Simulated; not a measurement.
# Se8V4Cu3, PBE: a self-consistent calculation at fixed positions

Program: an electronic-structure code (development build), plane waves with its own PAW datasets. The cell is a known structure type with other elements put in, then strained and with its atoms displaced. It was generated, and needn't be a real material.

## Input

Lengths are in Å, energies in eV and positions fractional. Keys for the starting density, mixing and convergence are left out.

```yaml
crystal:
  lattice:
    - [-0.117007, 0.085252, 7.236646]
    - [-1.941996, -6.636843, -3.663963]
    - [5.913188, 0.04793, 3.516362]
  atoms:
    - { symbol: Se, position: [0.761377, 0.75679, 0.245233] }
    - { symbol: Se, position: [0.74187, 0.780056, 0.774782] }
    - { symbol: Se, position: [0.22117, 0.749946, 0.802744] }
    - { symbol: Se, position: [0.756723, 0.263246, 0.740703] }
    - { symbol: Se, position: [0.28163, 0.85497, 0.290896] }
    - { symbol: V, position: [0.543499, 0.982719, 0.912399] }
    - { symbol: Cu, position: [0.33358, 0.525085, 0.865834] }
    - { symbol: Se, position: [0.761378, 0.21854, 0.229187] }
    - { symbol: Se, position: [0.25976, 0.216618, 0.225475] }
    - { symbol: V, position: [0.526394, 0.012966, 0.529419] }
    - { symbol: V, position: [0.951093, 0.019846, 0.546762] }
    - { symbol: Se, position: [0.264404, 0.22307, 0.734268] }
    - { symbol: Cu, position: [0.900829, 0.53965, 0.2983] }
    - { symbol: Cu, position: [0.346556, 0.572469, 0.353939] }
    - { symbol: V, position: [0.00161, 0.998956, 0.976621] }
kpoints:
  mp_grid: { grid: [3, 3, 3], shift: [0.0, 0.5, 0.0] }
magnetization:
  spin_polarized: false
scf:
  occupations: { method: fermi_dirac }
  lower_state_search: "off"
hamiltonian:
  pseudopotentials: { kind: paw }
  xc: pbe
basis:
  ecutwfc: 420
```

## Result

- Free energy: -75283.2054 eV per cell, -5018.8804 eV per atom (its zero depends on the PAW datasets)
- Energy extrapolated to zero smearing: -75283.0338 eV per cell
- Valence electrons: 237
- k-points at the start of the run: 14
- Spin: not polarised

Electrons near each atom are the smooth valence density's integral over a sphere (radii in Å: Se 1.40, V 1.40, Cu 1.40). The spheres may overlap, only waves up to 11 Å⁻¹ are summed, and the values aren't ionic charges.

| Atom | Electrons |
|---|---|
| Se 1 | 15.12 |
| Se 2 | 15.38 |
| Se 3 | 15.17 |
| Se 4 | 15.21 |
| Se 5 | 15.12 |
| V 6 | 12.51 |
| Cu 7 | 18.84 |
| Se 8 | 15.28 |
| Se 9 | 15.04 |
| V 10 | 12.28 |
| V 11 | 12.28 |
| Se 12 | 15.54 |
| Cu 13 | 18.57 |
| Cu 14 | 18.42 |
| V 15 | 12.29 |

Long-wave Fourier components of the smooth valence density, as its integral over the cell times exp(-iG·r), in electrons:

| h k l | d, Å | Re | Im |
|---|---|---|---|
| 0 1 0 | 6.591 | 14.9 | 11.4 |
| 1 0 0 | 5.952 | -5.03 | -10.6 |
| 1 -1 1 | 5.862 | -7.76 | 12.3 |
| 0 0 1 | 5.710 | 0.08 | -4.91 |
| 1 -1 0 | 5.347 | -1.72 | 19.5 |
| 1 0 1 | 5.140 | 6.39 | -17.3 |
| 0 1 -1 | 5.117 | -5.42 | -15.6 |
| 1 -2 1 | 3.881 | 1.93 | -1.48 |
| 1 1 0 | 3.848 | 4.99 | 13.2 |
| 0 1 1 | 3.802 | 6.85 | 17.2 |
| 2 -1 1 | 3.616 | -12.4 | 2.13 |
| 1 0 -1 | 3.537 | -6.05 | 6.62 |
| 1 -1 2 | 3.438 | -13.9 | 1.62 |
| 1 -2 0 | 3.376 | 6.49 | -13.6 |

This state isn't known to be the ground state.
